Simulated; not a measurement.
# Ni4P4S4As, PBE: a self-consistent calculation at fixed positions

Program: an electronic-structure code (development build), plane waves with its own PAW datasets. The cell is a crystal's, with a point defect. It was generated, and needn't be a real material.

## Input

Lengths are in Å, energies in eV and positions fractional. Keys for the starting density, mixing and convergence are left out.

```yaml
crystal:
  lattice:
    - [5.802186, 0.07579, 0.043308]
    - [0.07579, 5.595229, -0.079126]
    - [0.043308, -0.079126, 5.849775]
  atoms:
    - { symbol: Ni, position: [0.028518, 0.964828, 0.023927] }
    - { symbol: Ni, position: [0.484405, 0.965071, 0.494395] }
    - { symbol: Ni, position: [0.500735, 0.524444, 0.986801] }
    - { symbol: Ni, position: [0.00613, 0.510346, 0.491424] }
    - { symbol: P, position: [0.590051, 0.608732, 0.609045] }
    - { symbol: P, position: [0.92552, 0.414987, 0.097811] }
    - { symbol: P, position: [0.135295, 0.91451, 0.37049] }
    - { symbol: P, position: [0.351097, 0.088345, 0.890259] }
    - { symbol: S, position: [0.359687, 0.437455, 0.382608] }
    - { symbol: S, position: [0.131853, 0.571012, 0.888278] }
    - { symbol: S, position: [0.911258, 0.118012, 0.627626] }
    - { symbol: S, position: [0.57715, 0.865218, 0.13639] }
    - { symbol: As, position: [0.591941, 0.307031, 0.691333] }
kpoints:
  mp_grid: { grid: [3, 3, 3], shift: [0.0, 0.0, 0.0] }
magnetization:
  spin_polarized: false
scf:
  occupations: { method: fermi_dirac }
  lower_state_search: "off"
hamiltonian:
  pseudopotentials: { kind: paw }
  xc: pbe
basis:
  ecutwfc: 420
```

## Result

- Free energy: -34840.1845 eV per cell, -2680.0142 eV per atom (its zero depends on the PAW datasets)
- Energy extrapolated to zero smearing: -34840.0667 eV per cell
- Valence electrons: 131
- k-points at the start of the run: 14
- Spin: not polarised

Electrons near each atom are the smooth valence density's integral over a sphere (radii in Å: Ni 1.38, P 1.39, S 1.32, As 1.40). The spheres may overlap, only waves up to 11 Å⁻¹ are summed, and the values aren't ionic charges.

| Atom | Electrons |
|---|---|
| Ni 1 | 17.90 |
| Ni 2 | 18.19 |
| Ni 3 | 18.31 |
| Ni 4 | 17.82 |
| P 5 | 6.22 |
| P 6 | 4.81 |
| P 7 | 4.77 |
| P 8 | 4.80 |
| S 9 | 5.61 |
| S 10 | 5.74 |
| S 11 | 5.59 |
| S 12 | 5.48 |
| As 13 | 15.70 |

Long-wave Fourier components of the smooth valence density, as its integral over the cell times exp(-iG·r), in electrons:

| h k l | d, Å | Re | Im |
|---|---|---|---|
| 0 0 1 | 5.848 | -4.58 | 9.25 |
| 1 0 0 | 5.800 | -10.8 | -2.49 |
| 0 1 0 | 5.592 | -6.86 | -0.47 |
| 1 0 1 | 4.150 | -3.29 | -13.9 |
| 0 1 -1 | 4.099 | -11.7 | 13.6 |
| 1 0 -1 | 4.087 | 10.9 | 6.87 |
| 1 1 0 | 4.081 | 9.77 | 0.14 |
| 0 1 1 | 3.986 | 13.7 | -0.55 |
| 1 -1 0 | 3.973 | -3.52 | -8.29 |
| 1 1 -1 | 3.362 | 48.9 | -11.1 |
| 1 -1 1 | 3.334 | 56.1 | -3.47 |
| 1 1 1 | 3.332 | 37.4 | 8.52 |
| 1 -1 -1 | 3.241 | 38.3 | 0.43 |
| 0 0 2 | 2.924 | 46.9 | -6.01 |

This state isn't known to be the ground state.
